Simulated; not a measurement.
# CSH4, r2SCAN: a self-consistent calculation at fixed positions

Program: an electronic-structure code (development build), plane waves with its own PAW datasets. The system is an isolated atom, molecule or cluster in a periodic box.

## Input

Lengths are in Å, energies in eV and positions fractional. Keys for the starting density, mixing and convergence are left out.

```yaml
crystal:
  lattice:
    - [11.703397, 0.0, 0.0]
    - [0.0, 12.602298, 0.0]
    - [0.0, 0.0, 11.219451]
  atoms:
    - { symbol: C, position: [0.537589199, 0.553371597, 0.506518288] }
    - { symbol: S, position: [0.415954684, 0.468825818, 0.448836487] }
    - { symbol: H, position: [0.584045316, 0.586100646, 0.433896715] }
    - { symbol: H, position: [0.514033874, 0.613714665, 0.566103285] }
    - { symbol: H, position: [0.583446191, 0.497346242, 0.555766144] }
    - { symbol: H, position: [0.434133633, 0.386285335, 0.526114998] }
kpoints:
  mp_grid: { grid: [1, 1, 1], shift: [0.0, 0.0, 0.0] }
magnetization:
  spin_polarized: false
scf:
  occupations: { method: fermi_dirac }
  lower_state_search: "off"
hamiltonian:
  pseudopotentials: { kind: paw }
  xc: r2scan
basis:
  ecutwfc: 500
```

## Result

- Free energy: -1221.7152 eV per cell, -203.6192 eV per atom (its zero depends on the PAW datasets)
- Energy extrapolated to zero smearing: -1221.7152 eV per cell
- Valence electrons: 14
- k-points at the start of the run: 1
- Spin: not polarised

Electrons near each atom are the smooth valence density's integral over a sphere (radii in Å: C 1.06, S 1.32, H 0.66). The spheres may overlap, only waves up to 11 Å⁻¹ are summed, and the values aren't ionic charges.

| Atom | Electrons |
|---|---|
| C 1 | 4.55 |
| S 2 | 5.54 |
| H 3 | 0.91 |
| H 4 | 0.93 |
| H 5 | 0.94 |
| H 6 | 0.74 |

Long-wave Fourier components of the smooth valence density, as its integral over the cell times exp(-iG·r), in electrons:

| h k l | d, Å | Re | Im |
|---|---|---|---|
| 0 1 0 | 12.602 | -12.6 | 0.62 |
| 1 0 0 | 11.703 | -12.1 | -1.40 |
| 0 0 1 | 11.220 | -12.8 | -1.23 |
| 1 1 0 | 8.576 | 9.57 | 0.59 |
| 1 -1 0 | 8.576 | 12.2 | 2.01 |
| 0 1 1 | 8.380 | 11.1 | 0.57 |
| 0 1 -1 | 8.380 | 11.9 | -1.82 |
| 1 0 1 | 8.099 | 10.3 | 2.12 |
| 1 0 -1 | 8.099 | 12.0 | 0.26 |
| 1 1 1 | 6.813 | -7.61 | -1.14 |
| 1 1 -1 | 6.813 | -9.95 | 0.33 |
| 1 -1 1 | 6.813 | -10.8 | -2.90 |
| 1 -1 -1 | 6.813 | -11.7 | -0.71 |
| 0 2 0 | 6.301 | 9.07 | -1.03 |

This state isn't known to be the ground state.
